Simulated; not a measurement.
# Cl2O8Cr2, r2SCAN: a self-consistent calculation at fixed positions

Program: an electronic-structure code (development build), plane waves with its own PAW datasets. The cell is a known structure type with other elements put in, at an estimated volume. It was generated, and needn't be a real material.

## Input

Lengths are in Å, energies in eV and positions fractional. Keys for the starting density, mixing and convergence are left out.

```yaml
crystal:
  lattice:
    - [-3.59083164, 3.59083164, 3.15209355]
    - [3.59083164, -3.59083164, 3.15209355]
    - [3.59083164, 3.59083164, -3.15209355]
  atoms:
    - { symbol: Cl, position: [0.875, 0.125, 0.75] }
    - { symbol: Cl, position: [0.125, 0.875, 0.25] }
    - { symbol: O, position: [0.633, 0.197, 0.436] }
    - { symbol: O, position: [0.197, 0.261, 0.564] }
    - { symbol: O, position: [0.261, 0.197, 0.064] }
    - { symbol: O, position: [0.197, 0.633, 0.936] }
    - { symbol: O, position: [0.367, 0.803, 0.564] }
    - { symbol: O, position: [0.803, 0.367, 0.064] }
    - { symbol: O, position: [0.739, 0.803, 0.936] }
    - { symbol: O, position: [0.803, 0.739, 0.436] }
    - { symbol: Cr, position: [0.625, 0.375, 0.25] }
    - { symbol: Cr, position: [0.375, 0.625, 0.75] }
kpoints:
  mp_grid: { grid: [4, 4, 4], shift: [0.0, 0.0, 0.0] }
magnetization:
  spin_polarized: false
scf:
  occupations: { method: fermi_dirac }
  lower_state_search: "off"
hamiltonian:
  pseudopotentials: { kind: paw }
  xc: r2scan
basis:
  ecutwfc: 500
```

## Result

- Free energy: -13463.4594 eV per cell, -1121.9550 eV per atom (its zero depends on the PAW datasets)
- Energy extrapolated to zero smearing: -13463.3303 eV per cell
- Valence electrons: 90
- k-points at the start of the run: 13
- Spin: not polarised

Electrons near each atom are the smooth valence density's integral over a sphere (radii in Å: Cl 1.28, O 0.95, Cr 1.40). The spheres may overlap, only waves up to 11 Å⁻¹ are summed, and the values aren't ionic charges.

| Atom | Electrons |
|---|---|
| Cl 1 | 5.81 |
| Cl 2 | 5.81 |
| O 3 | 5.51 |
| O 4 | 5.51 |
| O 5 | 5.51 |
| O 6 | 5.51 |
| O 7 | 5.51 |
| O 8 | 5.51 |
| O 9 | 5.51 |
| O 10 | 5.51 |
| Cr 11 | 15.37 |
| Cr 12 | 15.37 |

Long-wave Fourier components of the smooth valence density, as its integral over the cell times exp(-iG·r), in electrons:

| h k l | d, Å | Re | Im |
|---|---|---|---|
| 1 0 0 | 4.738 | -9.83 | 0.00 |
| 0 1 0 | 4.738 | -9.83 | 0.00 |
| 0 1 -1 | 4.738 | 9.83 | 0.00 |
| 1 0 -1 | 4.738 | -9.83 | 0.00 |
| 1 -1 1 | 3.591 | -34.2 | 0.00 |
| 1 -1 -1 | 3.591 | 34.2 | 0.00 |
| 0 1 1 | 2.862 | -18.4 | 0.00 |
| 0 1 -2 | 2.862 | 18.4 | 0.00 |
| 1 0 1 | 2.862 | 18.4 | 0.00 |
| 1 0 -2 | 2.862 | 18.4 | 0.00 |
| 1 -2 1 | 2.862 | 18.4 | 0.00 |
| 2 -1 0 | 2.862 | 18.4 | 0.00 |
| 1 -2 0 | 2.862 | 18.4 | 0.00 |
| 2 -1 -1 | 2.862 | -18.4 | 0.00 |

This state isn't known to be the ground state.
